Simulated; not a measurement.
# Br4Be2C6SnRb2, LDA: a self-consistent calculation at fixed positions

Program: an electronic-structure code (development build), plane waves with its own PAW datasets. The cell is a stack of two films. It was generated, and needn't be a real material.

## Input

Lengths are in Å, energies in eV and positions fractional. Keys for the starting density, mixing and convergence are left out.

```yaml
crystal:
  lattice:
    - [5.900923, 0.01147, 0.052207]
    - [0.011531, 5.941276, -0.06259]
    - [0.092472, -0.110276, 10.376825]
  atoms:
    - { symbol: Br, position: [0.805601, 0.178662, 0.343871] }
    - { symbol: Br, position: [0.842072, 0.766104, 0.11899] }
    - { symbol: Br, position: [0.309111, 0.204791, 0.13542] }
    - { symbol: Br, position: [0.335512, 0.736444, 0.344706] }
    - { symbol: Be, position: [0.039411, 0.007092, 0.246576] }
    - { symbol: Be, position: [0.582434, 0.950611, 0.229268] }
    - { symbol: C, position: [0.029056, 0.965202, 0.65047] }
    - { symbol: C, position: [0.564002, 0.029152, 0.635796] }
    - { symbol: C, position: [0.525707, 0.451534, 0.63771] }
    - { symbol: C, position: [0.021065, 0.482785, 0.62325] }
    - { symbol: C, position: [0.793635, 0.675889, 0.853251] }
    - { symbol: C, position: [0.234852, 0.236487, 0.855158] }
    - { symbol: Sn, position: [0.286364, 0.269153, 0.61918] }
    - { symbol: Rb, position: [0.779431, 0.223969, 0.860426] }
    - { symbol: Rb, position: [0.254629, 0.749708, 0.887088] }
kpoints:
  mp_grid: { grid: [3, 3, 2], shift: [0.5, 0.5, 0.0] }
magnetization:
  spin_polarized: false
scf:
  occupations: { method: cold, width: 0.2413 }
  lower_state_search: "off"
hamiltonian:
  pseudopotentials: { kind: paw }
  xc: lda
basis:
  ecutwfc: 420
```

## Result

- Free energy: -24599.4530 eV per cell, -1639.9635 eV per atom (its zero depends on the PAW datasets)
- Energy extrapolated to zero smearing: -24599.4299 eV per cell
- Valence electrons: 88
- k-points at the start of the run: 10
- Spin: not polarised

Electrons near each atom are the smooth valence density's integral over a sphere (radii in Å: Br 1.40, Be 1.31, C 1.06, Sn 1.40, Rb 1.40). The spheres may overlap, only waves up to 11 Å⁻¹ are summed, and the values aren't ionic charges.

| Atom | Electrons |
|---|---|
| Br 1 | 6.19 |
| Br 2 | 6.13 |
| Br 3 | 6.06 |
| Br 4 | 6.02 |
| Be 5 | 2.09 |
| Be 6 | 1.89 |
| C 7 | 2.99 |
| C 8 | 3.09 |
| C 9 | 3.45 |
| C 10 | 3.18 |
| C 11 | 3.00 |
| C 12 | 3.10 |
| Sn 13 | 13.07 |
| Rb 14 | 7.53 |
| Rb 15 | 7.49 |

Long-wave Fourier components of the smooth valence density, as its integral over the cell times exp(-iG·r), in electrons:

| h k l | d, Å | Re | Im |
|---|---|---|---|
| 0 0 1 | 10.374 | -1.48 | 15.1 |
| 0 1 0 | 5.940 | 5.09 | -12.1 |
| 1 0 0 | 5.900 | 0.10 | -10.6 |
| 0 1 -1 | 5.203 | -8.04 | 15.7 |
| 0 0 2 | 5.187 | -9.78 | -5.70 |
| 1 0 1 | 5.168 | 10.4 | 6.55 |
| 0 1 1 | 5.108 | 11.7 | 3.75 |
| 1 0 -1 | 5.090 | -1.72 | 5.97 |
| 1 1 0 | 4.195 | -2.74 | 5.84 |
| 1 -1 0 | 4.178 | 4.68 | -0.50 |
| 0 1 -2 | 3.949 | 7.72 | 0.92 |
| 1 0 2 | 3.930 | -9.26 | 0.49 |
| 1 -1 1 | 3.913 | 0.63 | -1.40 |
| 1 1 -1 | 3.892 | 3.68 | 1.74 |

This state isn't known to be the ground state.
